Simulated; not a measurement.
# O6Zr2Ca2, PBE: a self-consistent calculation at fixed positions

Program: an electronic-structure code (development build), plane waves with its own PAW datasets. The cell is disordered. It was generated, and needn't be a real material.

## Input

Lengths are in Å, energies in eV and positions fractional. Keys for the starting density, mixing and convergence are left out.

```yaml
crystal:
  lattice:
    - [6.177583, 0.818551, 0.755269]
    - [0.63983, 4.452279, 0.428837]
    - [-0.360618, 0.370776, 5.263163]
  atoms:
    - { symbol: O, position: [0.99969, 0.336514, 0.89604] }
    - { symbol: O, position: [0.428631, 0.444041, 0.19951] }
    - { symbol: O, position: [0.219967, 0.393752, 0.032661] }
    - { symbol: O, position: [0.286257, 0.737062, 0.937954] }
    - { symbol: O, position: [0.637554, 0.102708, 0.232587] }
    - { symbol: O, position: [0.630659, 0.590372, 0.038721] }
    - { symbol: Zr, position: [0.451543, 0.300878, 0.659523] }
    - { symbol: Zr, position: [0.890244, 0.881313, 0.886715] }
    - { symbol: Ca, position: [0.245955, 0.936518, 0.340098] }
    - { symbol: Ca, position: [0.858419, 0.513193, 0.425141] }
kpoints:
  mp_grid: { grid: [3, 4, 4], shift: [0.0, 0.0, 0.0] }
magnetization:
  spin_polarized: false
scf:
  occupations: { method: gaussian, width: 0.0382 }
  lower_state_search: "off"
hamiltonian:
  pseudopotentials: { kind: paw }
  xc: pbe
basis:
  ecutwfc: 420
```

## Result

- Free energy: -15392.6261 eV per cell, -1539.2626 eV per atom (its zero depends on the PAW datasets)
- Energy extrapolated to zero smearing: -15392.6239 eV per cell
- Valence electrons: 80
- k-points at the start of the run: 26
- Spin: not polarised

Electrons near each atom are the smooth valence density's integral over a sphere (radii in Å: O 0.95, Zr 1.40, Ca 1.40). The spheres may overlap, only waves up to 11 Å⁻¹ are summed, and the values aren't ionic charges.

| Atom | Electrons |
|---|---|
| O 1 | 5.55 |
| O 2 | 5.54 |
| O 3 | 5.58 |
| O 4 | 5.52 |
| O 5 | 5.47 |
| O 6 | 5.49 |
| Zr 7 | 9.88 |
| Zr 8 | 9.90 |
| Ca 9 | 8.60 |
| Ca 10 | 8.53 |

Long-wave Fourier components of the smooth valence density, as the integral over the cell of the density times exp(-iG·r), in electrons:

| h k l | d, Å | Re | Im |
|---|---|---|---|
| 1 0 0 | 6.026 | -3.42 | -3.37 |
| 0 0 1 | 5.224 | 13.0 | -4.05 |
| 0 1 0 | 4.294 | -9.11 | -3.27 |
| 1 1 0 | 4.061 | 1.93 | 5.92 |
| 1 0 1 | 3.987 | 2.17 | 4.34 |
| 1 0 -1 | 3.909 | 4.23 | -8.48 |
| 0 1 1 | 3.577 | -2.08 | 5.29 |
| 1 1 1 | 3.465 | -3.04 | 2.98 |
| 1 -1 0 | 3.117 | 3.96 | -5.94 |
| 0 1 -1 | 3.107 | -4.31 | 4.85 |
| 2 0 0 | 3.013 | -3.10 | 9.35 |
| 1 1 -1 | 2.998 | 8.82 | 4.88 |
| 2 1 0 | 2.862 | -8.92 | -15.6 |
| 1 -1 -1 | 2.794 | 10.4 | 10.2 |

This state isn't known to be the ground state.
